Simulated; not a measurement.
# Be8Sr2, r2SCAN: a self-consistent calculation at fixed positions

Program: an electronic-structure code (development build), plane waves with its own PAW datasets. The cell is a known structure type with other elements put in, then strained and with its atoms displaced. It was generated, and needn't be a real material.

## Input

Lengths are in Å, energies in eV and positions fractional. Keys for the starting density, mixing and convergence are left out.

```yaml
crystal:
  lattice:
    - [-3.031444, 2.932661, 3.661957]
    - [2.991765, -3.034858, 3.708497]
    - [3.034052, 3.037466, -3.738035]
  atoms:
    - { symbol: Be, position: [0.865124, 0.370163, 0.241097] }
    - { symbol: Be, position: [0.374227, 0.124964, 0.500003] }
    - { symbol: Be, position: [0.12785, 0.628774, 0.754154] }
    - { symbol: Be, position: [0.623096, 0.870728, 0.501835] }
    - { symbol: Sr, position: [0.254619, 0.253474, 0.001705] }
    - { symbol: Sr, position: [0.748311, 0.750894, 0.000644] }
    - { symbol: Be, position: [0.334738, 0.838009, 0.164831] }
    - { symbol: Be, position: [0.832725, 0.669158, 0.498032] }
    - { symbol: Be, position: [0.658058, 0.150852, 0.823362] }
    - { symbol: Be, position: [0.171415, 0.324406, 0.498823] }
kpoints:
  mp_grid: { grid: [4, 4, 4], shift: [0.0, 0.0, 0.0] }
magnetization:
  spin_polarized: false
scf:
  occupations: { method: fermi_dirac }
  lower_state_search: "off"
hamiltonian:
  pseudopotentials: { kind: paw }
  xc: r2scan
basis:
  ecutwfc: 500
```

## Result

- Free energy: -7843.9496 eV per cell, -784.3950 eV per atom (its zero depends on the PAW datasets)
- Energy extrapolated to zero smearing: -7843.8842 eV per cell
- Valence electrons: 36
- k-points at the start of the run: 36
- Spin: not polarised

Electrons near each atom are the smooth valence density's integral over a sphere (radii in Å: Be 1.31, Sr 1.40). The spheres may overlap, only waves up to 11 Å⁻¹ are summed, and the values aren't ionic charges.

| Atom | Electrons |
|---|---|
| Be 1 | 2.50 |
| Be 2 | 2.63 |
| Be 3 | 2.52 |
| Be 4 | 2.61 |
| Sr 5 | 8.23 |
| Sr 6 | 8.24 |
| Be 7 | 2.45 |
| Be 8 | 2.46 |
| Be 9 | 2.49 |
| Be 10 | 2.41 |

Long-wave Fourier components of the smooth valence density, as its integral over the cell times exp(-iG·r), in electrons:

| h k l | d, Å | Re | Im |
|---|---|---|---|
| 0 1 -1 | 4.699 | -0.07 | -0.04 |
| 1 0 -1 | 4.688 | -0.18 | 0.02 |
| 0 1 0 | 4.641 | 0.16 | 0.05 |
| 1 0 0 | 4.579 | -0.49 | -0.02 |
| 0 0 1 | 4.242 | 9.59 | -0.05 |
| 1 -1 0 | 4.239 | 9.69 | -0.02 |
| 1 1 -1 | 3.684 | -3.34 | 0.30 |
| 1 -1 -1 | 3.013 | 8.29 | 0.20 |
| 1 -1 1 | 2.984 | 8.09 | -0.03 |
| 1 1 -2 | 2.818 | -10.1 | 0.03 |
| 0 2 -1 | 2.797 | -9.92 | 0.17 |
| 2 0 -1 | 2.765 | -9.81 | 0.02 |
| 1 1 0 | 2.746 | -9.74 | 0.19 |
| 1 0 -2 | 2.545 | -0.18 | -0.06 |

This state isn't known to be the ground state.
